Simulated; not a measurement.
# Sc3NC4, r2SCAN: a self-consistent calculation at fixed positions

Program: an electronic-structure code (development build), plane waves with its own PAW datasets. The cell is a known structure type with other elements put in, at an estimated volume. It was generated, and needn't be a real material.

## Input

Lengths are in Å, energies in eV and positions fractional. Keys for the starting density, mixing and convergence are left out.

```yaml
crystal:
  lattice:
    - [0.0, 4.360727, 0.0]
    - [3.375822, 0.0, 0.0]
    - [1.687911, 2.180364, -5.978288]
  atoms:
    - { symbol: Sc, position: [0.0, 0.5, 0.0] }
    - { symbol: Sc, position: [0.68806, 0.68806, 0.62388] }
    - { symbol: Sc, position: [0.31194, 0.31194, 0.37612] }
    - { symbol: "N", position: [0.5, 0.0, 0.0] }
    - { symbol: C, position: [0.04137, 0.87507, 0.24986] }
    - { symbol: C, position: [0.70877, 0.87507, 0.24986] }
    - { symbol: C, position: [0.95863, 0.12493, 0.75014] }
    - { symbol: C, position: [0.29123, 0.12493, 0.75014] }
kpoints:
  mp_grid: { grid: [5, 6, 3], shift: [0.5, 0.5, 0.5] }
magnetization:
  spin_polarized: false
scf:
  occupations: { method: methfessel_paxton, width: 0.0318 }
  lower_state_search: "off"
hamiltonian:
  pseudopotentials: { kind: paw }
  xc: r2scan
basis:
  ecutwfc: 500
```

## Result

- Free energy: -7812.1468 eV per cell, -976.5184 eV per atom (its zero depends on the PAW datasets)
- Energy extrapolated to zero smearing: -7812.1468 eV per cell
- Valence electrons: 54
- k-points at the start of the run: 45
- Spin: not polarised

Electrons near each atom are the smooth valence density's integral over a sphere (radii in Å: Sc 1.40, N 1.02, C 1.06). The spheres may overlap, only waves up to 11 Å⁻¹ are summed, and the values aren't ionic charges.

| Atom | Electrons |
|---|---|
| Sc 1 | 9.87 |
| Sc 2 | 9.83 |
| Sc 3 | 9.83 |
| N 4 | 4.45 |
| C 5 | 4.08 |
| C 6 | 4.09 |
| C 7 | 4.08 |
| C 8 | 4.09 |

Long-wave Fourier components of the smooth valence density, as its integral over the cell times exp(-iG·r), in electrons:

| h k l | d, Å | Re | Im |
|---|---|---|---|
| 0 0 1 | 5.978 | 0.55 | 0.00 |
| 1 0 0 | 4.097 | 2.14 | 0.00 |
| 1 0 1 | 4.097 | 2.14 | 0.00 |
| 0 1 0 | 3.249 | -1.16 | 0.00 |
| 0 1 1 | 3.249 | -1.16 | 0.00 |
| 0 0 2 | 2.989 | 0.20 | 0.00 |
| 1 0 2 | 2.942 | 11.2 | 0.00 |
| 1 0 -1 | 2.942 | 11.2 | 0.00 |
| 1 1 1 | 2.669 | 6.87 | 0.00 |
| 1 -1 0 | 2.669 | 6.87 | 0.00 |
| 0 1 2 | 2.576 | 1.75 | 0.00 |
| 0 1 -1 | 2.576 | 1.75 | 0.00 |
| 1 1 0 | 2.438 | -15.3 | 0.00 |
| 1 1 2 | 2.438 | -15.3 | 0.00 |

This state isn't known to be the ground state.
